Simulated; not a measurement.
# Cu3P2O8, a composed functional: a self-consistent calculation at fixed positions

Program: an electronic-structure code (development build), plane waves with its own PAW datasets. The cell matches entry 1200002 of the Crystallography Open Database, at 0.993 times its volume per atom.

## Input

Lengths are in Å, energies in eV and positions fractional. Keys for the starting density, mixing and convergence are left out.

```yaml
crystal:
  lattice:
    - [4.8451049, 0.0, 0.0]
    - [1.93049159, 4.91272698, 0.0]
    - [0.32343466, 1.8824438, 5.86988167]
  atoms:
    - { symbol: Cu, position: [0.0, 0.0, 0.0] }
    - { symbol: Cu, position: [0.29117, 0.24661, 0.30896] }
    - { symbol: Cu, position: [0.70883, 0.75339, 0.69104] }
    - { symbol: P, position: [0.34286, 0.35759, 0.74501] }
    - { symbol: P, position: [0.65714, 0.64241, 0.25499] }
    - { symbol: O, position: [0.8464, 0.3443, 0.3389] }
    - { symbol: O, position: [0.1536, 0.6557, 0.6611] }
    - { symbol: O, position: [0.3324, 0.6515, 0.1695] }
    - { symbol: O, position: [0.6676, 0.3485, 0.8305] }
    - { symbol: O, position: [0.2303, 0.2274, 0.0049] }
    - { symbol: O, position: [0.7697, 0.7726, 0.9951] }
    - { symbol: O, position: [0.3786, 0.1498, 0.6334] }
    - { symbol: O, position: [0.6214, 0.8502, 0.3666] }
kpoints:
  mp_grid: { grid: [4, 4, 3], shift: [0.5, 0.5, 0.0] }
magnetization:
  spin_polarized: false
scf:
  occupations: { method: fermi_dirac, width: 0.0117 }
  lower_state_search: "off"
hamiltonian:
  pseudopotentials: { kind: paw }
  xc: { exchange: r2scan, correlation: pbesol }
basis:
  ecutwfc: 500
```

## Result

- Free energy: -25988.5295 eV per cell, -1999.1177 eV per atom (its zero depends on the PAW datasets)
- Energy extrapolated to zero smearing: -25988.5269 eV per cell
- Valence electrons: 115
- k-points at the start of the run: 24
- Spin: not polarised

Electrons near each atom are the smooth valence density's integral over a sphere (radii in Å: Cu 1.40, P 1.39, O 0.95). The spheres may overlap, only waves up to 11 Å⁻¹ are summed, and the values aren't ionic charges.

| Atom | Electrons |
|---|---|
| Cu 1 | 18.91 |
| Cu 2 | 18.82 |
| Cu 3 | 18.82 |
| P 4 | 9.74 |
| P 5 | 9.74 |
| O 6 | 6.01 |
| O 7 | 6.01 |
| O 8 | 5.81 |
| O 9 | 5.81 |
| O 10 | 5.85 |
| O 11 | 5.85 |
| O 12 | 6.11 |
| O 13 | 6.11 |

Long-wave Fourier components of the smooth valence density, as its integral over the cell times exp(-iG·r), in electrons:

| h k l | d, Å | Re | Im |
|---|---|---|---|
| 0 0 1 | 5.870 | 7.80 | 0.00 |
| 0 1 0 | 4.678 | 9.19 | 0.00 |
| 1 0 0 | 4.500 | -0.59 | 0.00 |
| 0 1 1 | 4.365 | -6.59 | 0.00 |
| 1 1 0 | 4.077 | -22.8 | 0.00 |
| 1 1 1 | 3.729 | 20.7 | 0.00 |
| 1 0 -1 | 3.690 | 39.4 | 0.00 |
| 1 0 1 | 3.463 | -1.46 | 0.00 |
| 0 1 -1 | 3.212 | 32.1 | 0.00 |
| 1 1 -1 | 3.065 | 28.9 | 0.00 |
| 0 0 2 | 2.935 | -10.4 | 0.00 |
| 0 1 2 | 2.920 | 45.3 | 0.00 |
| 1 -1 0 | 2.773 | 40.5 | 0.00 |
| 1 -1 -1 | 2.754 | 8.90 | 0.00 |

This state isn't known to be the ground state.
